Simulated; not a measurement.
# Ga8Ru3Tm3, PBE: a self-consistent calculation at fixed positions

Program: an electronic-structure code (development build), plane waves with its own PAW datasets. The cell is a crystal's, with a point defect. It was generated, and needn't be a real material.

## Input

Lengths are in Å, energies in eV and positions fractional. Keys for the starting density, mixing and convergence are left out.

```yaml
crystal:
  lattice:
    - [6.253024, 0.042054, 0.009107]
    - [0.042054, 6.26545, -0.034829]
    - [0.009107, -0.034829, 6.309384]
  atoms:
    - { symbol: Ga, position: [0.488351, 0.513446, 0.50338] }
    - { symbol: Ga, position: [0.20895, 0.206279, 0.204877] }
    - { symbol: Ga, position: [0.775251, 0.221254, 0.217243] }
    - { symbol: Ga, position: [0.809818, 0.790379, 0.232324] }
    - { symbol: Ga, position: [0.211043, 0.803104, 0.202932] }
    - { symbol: Ga, position: [0.212438, 0.783759, 0.793921] }
    - { symbol: Ga, position: [0.802058, 0.799239, 0.797861] }
    - { symbol: Ga, position: [0.78284, 0.215024, 0.791629] }
    - { symbol: Ru, position: [0.505088, 0.978581, 0.026085] }
    - { symbol: Ru, position: [0.987602, 0.494582, 0.989141] }
    - { symbol: Ru, position: [0.003874, 0.007673, 0.504034] }
    - { symbol: Tm, position: [0.986731, 0.517677, 0.501392] }
    - { symbol: Tm, position: [0.505727, 0.993307, 0.494692] }
    - { symbol: Tm, position: [0.484119, 0.474584, 0.972387] }
kpoints:
  mp_grid: { grid: [3, 3, 3], shift: [0.0, 0.5, 0.0] }
magnetization:
  spin_polarized: false
scf:
  occupations: { method: fermi_dirac }
  lower_state_search: "off"
hamiltonian:
  pseudopotentials: { kind: paw }
  xc: pbe
basis:
  ecutwfc: 420
```

## Result

- Free energy: -86639.0747 eV per cell, -6188.5053 eV per atom (its zero depends on the PAW datasets)
- Energy extrapolated to zero smearing: -86638.4822 eV per cell
- Valence electrons: 221
- k-points at the start of the run: 14
- Spin: not polarised

Electrons near each atom are the smooth valence density's integral over a sphere (radii in Å: Ga 1.40, Ru 1.40, Tm 1.40). The spheres may overlap, only waves up to 11 Å⁻¹ are summed, and the values aren't ionic charges.

| Atom | Electrons |
|---|---|
| Ga 1 | 11.96 |
| Ga 2 | 12.25 |
| Ga 3 | 12.28 |
| Ga 4 | 12.43 |
| Ga 5 | 12.45 |
| Ga 6 | 12.29 |
| Ga 7 | 12.38 |
| Ga 8 | 12.31 |
| Ru 9 | 15.36 |
| Ru 10 | 15.35 |
| Ru 11 | 15.37 |
| Tm 12 | 21.05 |
| Tm 13 | 20.99 |
| Tm 14 | 21.00 |

Long-wave Fourier components of the smooth valence density, as its integral over the cell times exp(-iG·r), in electrons:

| h k l | d, Å | Re | Im |
|---|---|---|---|
| 0 0 1 | 6.309 | 1.38 | -9.51 |
| 0 1 0 | 6.265 | 2.74 | 12.4 |
| 1 0 0 | 6.253 | 2.74 | 11.7 |
| 0 1 -1 | 4.470 | -6.69 | 7.33 |
| 1 1 0 | 4.456 | -4.90 | 8.45 |
| 1 0 1 | 4.448 | -24.8 | -3.74 |
| 1 0 -1 | 4.434 | -6.53 | 0.84 |
| 0 1 1 | 4.421 | -25.0 | -12.7 |
| 1 -1 0 | 4.396 | -26.7 | -3.99 |
| 1 1 -1 | 3.649 | 18.9 | -10.2 |
| 1 1 1 | 3.630 | 5.88 | 16.9 |
| 1 -1 1 | 3.624 | 3.43 | -5.86 |
| 1 -1 -1 | 3.590 | 8.31 | 4.31 |
| 0 0 2 | 3.155 | 29.6 | 2.44 |

This state isn't known to be the ground state.
